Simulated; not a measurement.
# Bi2Au4, r2SCAN: a self-consistent calculation at fixed positions

Program: an electronic-structure code (development build), plane waves with its own PAW datasets. The cell is a slab in vacuum. It was generated, and needn't be a real material.

## Input

Lengths are in Å, energies in eV and positions fractional. Keys for the starting density, mixing and convergence are left out.

```yaml
crystal:
  lattice:
    - [5.617958, 0.0, 0.0]
    - [-2.694739, -4.764207, 0.0]
    - [0.0, 0.0, 15.561543]
  atoms:
    - { symbol: Bi, position: [0.646622, 0.277141, 0.233866] }
    - { symbol: Bi, position: [0.729162, 0.266135, 0.015219] }
    - { symbol: Au, position: [0.716241, 0.746782, 0.126505] }
    - { symbol: Au, position: [0.028361, 0.932116, 0.279131] }
    - { symbol: Au, position: [0.229118, 0.739373, 0.132217] }
    - { symbol: Au, position: [0.183697, 0.18339, 0.127351] }
kpoints:
  mp_grid: { grid: [4, 4, 1], shift: [0.5, 0.5, 0.0] }
magnetization:
  spin_polarized: false
scf:
  occupations: { method: fermi_dirac }
  lower_state_search: "off"
hamiltonian:
  pseudopotentials: { kind: paw }
  xc: r2scan
basis:
  ecutwfc: 500
```

## Result

- Free energy: -77472.6807 eV per cell, -12912.1134 eV per atom (its zero depends on the PAW datasets)
- Energy extrapolated to zero smearing: -77472.6300 eV per cell
- Valence electrons: 106
- k-points at the start of the run: 8
- Spin: not polarised

Electrons near each atom are the smooth valence density's integral over a sphere (radii in Å: Bi 1.40, Au 1.40). The spheres may overlap, only waves up to 11 Å⁻¹ are summed, and the values aren't ionic charges.

| Atom | Electrons |
|---|---|
| Bi 1 | 12.68 |
| Bi 2 | 12.63 |
| Au 3 | 17.90 |
| Au 4 | 17.77 |
| Au 5 | 17.85 |
| Au 6 | 17.97 |

Long-wave Fourier components of the smooth valence density, as its integral over the cell times exp(-iG·r), in electrons:

| h k l | d, Å | Re | Im |
|---|---|---|---|
| 0 0 1 | 15.562 | 51.2 | -74.6 |
| 0 0 2 | 7.781 | -18.8 | -51.6 |
| 0 0 3 | 5.187 | -20.0 | -10.0 |
| 1 0 0 | 4.890 | 12.2 | 2.87 |
| 1 -1 0 | 4.788 | 9.57 | -17.7 |
| 0 1 0 | 4.764 | 16.0 | 1.14 |
| 1 0 1 | 4.665 | -4.95 | -8.96 |
| 1 0 -1 | 4.665 | 2.06 | 14.5 |
| 1 -1 1 | 4.577 | -18.2 | -14.7 |
| 1 -1 -1 | 4.577 | 12.6 | 13.9 |
| 0 1 1 | 4.556 | 6.18 | -16.9 |
| 0 1 -1 | 4.556 | -6.95 | 13.3 |
| 1 0 2 | 4.140 | -17.8 | 7.76 |
| 1 0 -2 | 4.140 | -0.03 | 3.95 |

This state isn't known to be the ground state.
